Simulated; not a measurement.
# Ge4Cl4Te4, a composed functional: a self-consistent calculation at fixed positions

Program: an electronic-structure code (development build), plane waves with its own PAW datasets. The cell is a known structure type with other elements put in, at an estimated volume, with no exact symmetry. It was generated, and needn't be a real material.

## Input

Lengths are in Å, energies in eV and positions fractional. Keys for the starting density, mixing and convergence are left out.

```yaml
crystal:
  lattice:
    - [5.79871345, 0.00555828, -0.03479351]
    - [0.01373936, 14.160338, 0.07467829]
    - [-0.02426942, 0.02107307, 3.9753113]
  atoms:
    - { symbol: Ge, position: [0.0441, 0.307588, 0.938865] }
    - { symbol: Ge, position: [0.982196, 0.699606, 0.975842] }
    - { symbol: Ge, position: [0.519129, 0.182346, 0.525671] }
    - { symbol: Ge, position: [0.465256, 0.816217, 0.563913] }
    - { symbol: Cl, position: [0.311652, 0.435453, 0.024397] }
    - { symbol: Cl, position: [0.729703, 0.549442, 0.006527] }
    - { symbol: Cl, position: [0.770581, 0.069591, 0.506656] }
    - { symbol: Cl, position: [0.278801, 0.925071, 0.520069] }
    - { symbol: Te, position: [0.249728, 0.158485, 0.038154] }
    - { symbol: Te, position: [0.795059, 0.839946, 0.979824] }
    - { symbol: Te, position: [0.71159, 0.345244, 0.508331] }
    - { symbol: Te, position: [0.2384, 0.669774, 0.430221] }
kpoints:
  mp_grid: { grid: [3, 2, 5], shift: [0.0, 0.0, 0.5] }
magnetization:
  spin_polarized: false
scf:
  occupations: { method: fermi_dirac, width: 0.105 }
  lower_state_search: "off"
hamiltonian:
  pseudopotentials: { kind: paw }
  xc: { exchange: r2scan, correlation: pbe }
basis:
  ecutwfc: 500
```

## Result

- Free energy: -49520.0203 eV per cell, -4126.6684 eV per atom (its zero depends on the PAW datasets)
- Energy extrapolated to zero smearing: -49519.8983 eV per cell
- Valence electrons: 148
- k-points at the start of the run: 16
- Spin: not polarised

Electrons near each atom are the smooth valence density's integral over a sphere (radii in Å: Ge 1.40, Cl 1.28, Te 1.40). The spheres may overlap, only waves up to 11 Å⁻¹ are summed, and the values aren't ionic charges.

| Atom | Electrons |
|---|---|
| Ge 1 | 12.89 |
| Ge 2 | 13.29 |
| Ge 3 | 13.19 |
| Ge 4 | 13.61 |
| Cl 5 | 6.19 |
| Cl 6 | 6.17 |
| Cl 7 | 6.29 |
| Cl 8 | 6.54 |
| Te 9 | 14.31 |
| Te 10 | 14.34 |
| Te 11 | 14.07 |
| Te 12 | 14.25 |

Long-wave Fourier components of the smooth valence density, as its integral over the cell times exp(-iG·r), in electrons:

| h k l | d, Å | Re | Im |
|---|---|---|---|
| 0 1 0 | 14.160 | 1.97 | 0.71 |
| 0 2 0 | 7.080 | -44.6 | 2.98 |
| 1 0 0 | 5.798 | -1.83 | -3.43 |
| 1 1 0 | 5.370 | -11.1 | 5.70 |
| 1 -1 0 | 5.362 | -12.5 | -8.40 |
| 0 3 0 | 4.720 | -5.49 | -6.14 |
| 1 2 0 | 4.490 | -28.2 | 3.61 |
| 1 -2 0 | 4.481 | 17.6 | 7.29 |
| 0 0 1 | 3.975 | 0.95 | 6.07 |
| 0 1 1 | 3.838 | -8.20 | 4.76 |
| 0 1 -1 | 3.817 | -9.70 | -1.77 |
| 1 3 0 | 3.664 | 34.1 | -1.92 |
| 1 -3 0 | 3.657 | 32.9 | -1.05 |
| 0 4 0 | 3.540 | -24.8 | 1.40 |

This state isn't known to be the ground state.
